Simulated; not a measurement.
# CsGdSe2, a composed functional: a self-consistent calculation at fixed positions

Program: an electronic-structure code (development build), plane waves with its own PAW datasets. The cell is a known structure type with other elements put in, then strained and with its atoms displaced. It was generated, and needn't be a real material.

## Input

Lengths are in Å, energies in eV and positions fractional. Keys for the starting density, mixing and convergence are left out.

```yaml
crystal:
  lattice:
    - [2.164405, 3.750663, -0.009576]
    - [-2.168187, 3.752846, -0.005217]
    - [-2.175411, 1.23505, 8.419971]
  atoms:
    - { symbol: Cs, position: [0.848964, 0.992969, 0.044611] }
    - { symbol: Gd, position: [0.574252, 0.033938, 0.522322], spin: 7.0 }
    - { symbol: Se, position: [0.256174, 0.444775, 0.717949] }
    - { symbol: Se, position: [0.758049, 0.418949, 0.31926] }
kpoints:
  mp_grid: { grid: [3, 3, 1], shift: [0, 0, 0] }
magnetization:
  spin_polarized: true
scf:
  occupations: { method: fermi_dirac, width: 0.0196 }
hamiltonian:
  pseudopotentials: { kind: paw }
  xc:
    exchange: pbe
    correlation: pbe
    exx: { coeff: 0.351, omega: 0.317 }
basis:
  ecutwfc: 420
```

## Result

The hybrid ran on the mesh above. Its free energy and density were then corrected to a 5×5×2 mesh, by adding the change that a PBE run showed between the two meshes.

- Free energy: -25962.5698 eV per cell, -6490.6425 eV per atom (its zero depends on the PAW datasets)
- Valence electrons: 59
- k-points at the start of the run: 5
- Spin: collinear
- Total spin moment of the cell: about 7.0 μB

Electrons near each atom are the smooth valence density's integral over a sphere (radii in Å: Cs 1.40, Gd 1.40, Se 1.40). The spheres may overlap, only waves up to 11 Å⁻¹ are summed, and the values aren't ionic charges. The spin moments are the program's own, from other spheres that don't overlap.

| Atom | Electrons | Spin moment, μB |
|---|---|---|
| Cs 1 | 6.73 | 0.00 |
| Gd 2 | 15.64 | 6.98 |
| Se 3 | 15.15 | -0.04 |
| Se 4 | 15.20 | -0.04 |

Long-wave Fourier components of the smooth valence density, as its integral over the cell times exp(-iG·r), in electrons:

| h k l | d, Å | Re | Im |
|---|---|---|---|
| 0 0 1 | 8.420 | -18.4 | 1.32 |
| 0 0 2 | 4.210 | -3.93 | -1.31 |
| 1 1 0 | 3.713 | -5.25 | 11.9 |
| 0 1 1 | 3.713 | -1.57 | 4.99 |
| 1 0 0 | 3.708 | -8.13 | 8.93 |
| 1 0 -1 | 3.599 | -10.6 | -1.61 |
| 0 1 0 | 3.598 | -6.49 | -12.5 |
| 1 1 1 | 3.593 | -11.7 | -12.3 |
| 1 1 -1 | 3.231 | 29.0 | 7.87 |
| 0 1 2 | 3.226 | 31.8 | -3.10 |
| 1 0 1 | 3.219 | 33.2 | -7.61 |
| 1 0 -2 | 3.017 | 2.76 | 7.42 |
| 0 1 -1 | 3.013 | -0.17 | 6.19 |
| 1 1 2 | 3.006 | 8.31 | 11.7 |

This state isn't known to be the ground state.
